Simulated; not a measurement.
# Pr2Bi2, PBE: a self-consistent calculation at fixed positions

Program: an electronic-structure code (development build), plane waves with its own PAW datasets. The cell is disordered. It was generated, and needn't be a real material.

## Input

Lengths are in Å, energies in eV and positions fractional. Keys for the starting density, mixing and convergence are left out.

```yaml
crystal:
  lattice:
    - [6.442725, 0.088805, -0.248378]
    - [0.912971, 5.52431, -0.849222]
    - [-0.837931, -0.281244, 4.262443]
  atoms:
    - { symbol: Pr, position: [0.475163, 0.635296, 0.528981] }
    - { symbol: Pr, position: [0.210574, 0.112653, 0.088669] }
    - { symbol: Bi, position: [0.778089, 0.085571, 0.487822] }
    - { symbol: Bi, position: [0.952173, 0.647267, 0.987276] }
kpoints:
  mp_grid: { grid: [3, 4, 4], shift: [0.0, 0.5, 0.5] }
magnetization:
  spin_polarized: false
scf:
  occupations: { method: fermi_dirac }
  lower_state_search: "off"
hamiltonian:
  pseudopotentials: { kind: paw }
  xc: pbe
basis:
  ecutwfc: 420
```

## Result

- Free energy: -38661.6199 eV per cell, -9665.4050 eV per atom (its zero depends on the PAW datasets)
- Energy extrapolated to zero smearing: -38661.1098 eV per cell
- Valence electrons: 56
- k-points at the start of the run: 24
- Spin: not polarised

Electrons near each atom are the smooth valence density's integral over a sphere (radii in Å: Pr 1.40, Bi 1.40). The spheres may overlap, only waves up to 11 Å⁻¹ are summed, and the values aren't ionic charges.

| Atom | Electrons |
|---|---|
| Pr 1 | 10.40 |
| Pr 2 | 10.42 |
| Bi 3 | 12.85 |
| Bi 4 | 12.89 |

Long-wave Fourier components of the smooth valence density, as its integral over the cell times exp(-iG·r), in electrons:

| h k l | d, Å | Re | Im |
|---|---|---|---|
| 1 0 0 | 6.219 | 6.71 | 4.64 |
| 0 1 0 | 5.448 | 4.09 | 4.43 |
| 1 1 0 | 4.396 | 1.04 | 1.68 |
| 0 0 1 | 4.143 | -1.05 | -2.76 |
| 1 -1 0 | 3.854 | 3.12 | 1.90 |
| 1 0 -1 | 3.810 | 19.5 | -10.1 |
| 0 1 -1 | 3.688 | -0.31 | 8.13 |
| 1 1 -1 | 3.620 | -19.3 | -4.05 |
| 1 0 1 | 3.172 | 11.1 | -11.1 |
| 2 0 0 | 3.110 | -0.50 | 6.38 |
| 0 1 1 | 3.010 | -7.82 | -0.67 |
| 2 1 0 | 2.869 | -21.4 | 11.9 |
| 1 -1 1 | 2.858 | -0.32 | -22.4 |
| 1 -1 -1 | 2.786 | 2.15 | -18.6 |

This state isn't known to be the ground state.
